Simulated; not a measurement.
# Pr4Co4Al2C2, r2SCAN: a self-consistent calculation at fixed positions

Program: an electronic-structure code (development build), plane waves with its own PAW datasets. The cell is strained, with displaced atoms. It was generated, and needn't be a real material.

## Input

Lengths are in Å, energies in eV and positions fractional. Keys for the starting density, mixing and convergence are left out.

```yaml
crystal:
  lattice:
    - [-2.148294, 3.121476, 4.740913]
    - [6.457267, 3.301593, 4.622153]
    - [2.281674, 2.969957, -4.573874]
  atoms:
    - { symbol: Pr, position: [0.844552, 0.340358, 0.813401] }
    - { symbol: Pr, position: [0.342733, 0.844765, 0.802697] }
    - { symbol: Pr, position: [0.655493, 0.160039, 0.180593] }
    - { symbol: Pr, position: [0.149799, 0.656871, 0.180409] }
    - { symbol: Co, position: [0.282925, 0.996979, 0.286451] }
    - { symbol: Co, position: [0.794785, 0.495817, 0.285213] }
    - { symbol: Co, position: [0.703342, 0.99829, 0.707923] }
    - { symbol: Co, position: [0.209506, 0.501876, 0.717526] }
    - { symbol: Al, position: [0.258058, 0.241116, 0.501268] }
    - { symbol: Al, position: [0.741225, 0.747715, 0.483204] }
    - { symbol: C, position: [0.989848, 0.007763, 0.998057] }
    - { symbol: C, position: [0.49957, 0.498786, 0.989897] }
kpoints:
  mp_grid: { grid: [4, 3, 4], shift: [0.5, 0.0, 0.0] }
magnetization:
  spin_polarized: false
scf:
  occupations: { method: cold, width: 0.0264 }
  lower_state_search: standard
hamiltonian:
  pseudopotentials: { kind: paw }
  xc: r2scan
basis:
  ecutwfc: 500
```

## Result

- Free energy: -49901.3467 eV per cell, -4158.4456 eV per atom (its zero depends on the PAW datasets)
- Energy extrapolated to zero smearing: -49901.3470 eV per cell
- Valence electrons: 134
- k-points at the start of the run: 24
- Spin: not polarised

Electrons near each atom are the smooth valence density's integral over a sphere (radii in Å: Pr 1.40, Co 1.39, Al 1.40, C 1.06). The spheres may overlap, only waves up to 11 Å⁻¹ are summed, and the values aren't ionic charges.

| Atom | Electrons |
|---|---|
| Pr 1 | 10.35 |
| Pr 2 | 10.33 |
| Pr 3 | 10.36 |
| Pr 4 | 10.33 |
| Co 5 | 17.19 |
| Co 6 | 17.06 |
| Co 7 | 17.08 |
| Co 8 | 17.20 |
| Al 9 | 2.18 |
| Al 10 | 2.16 |
| C 11 | 3.96 |
| C 12 | 4.01 |

Long-wave Fourier components of the smooth valence density, as its integral over the cell times exp(-iG·r), in electrons:

| h k l | d, Å | Re | Im |
|---|---|---|---|
| 0 1 0 | 7.709 | 0.18 | -0.25 |
| 1 1 0 | 5.212 | 2.58 | -0.33 |
| 1 0 -1 | 5.079 | 0.08 | 2.16 |
| 0 0 1 | 4.958 | 3.73 | 0.51 |
| 0 1 1 | 4.855 | -1.76 | -0.71 |
| 1 0 0 | 4.776 | 0.69 | -0.09 |
| 1 1 -1 | 4.621 | 44.9 | 1.78 |
| 1 2 0 | 3.970 | -0.24 | -1.58 |
| 1 -1 -1 | 3.942 | 49.0 | 0.52 |
| 0 2 0 | 3.855 | 47.9 | 0.92 |
| 0 1 -1 | 3.711 | -0.83 | -0.74 |
| 0 2 1 | 3.585 | -31.6 | -0.93 |
| 1 -1 0 | 3.439 | -33.9 | -0.20 |
| 1 2 -1 | 3.361 | -0.20 | 0.97 |

This state isn't known to be the ground state.
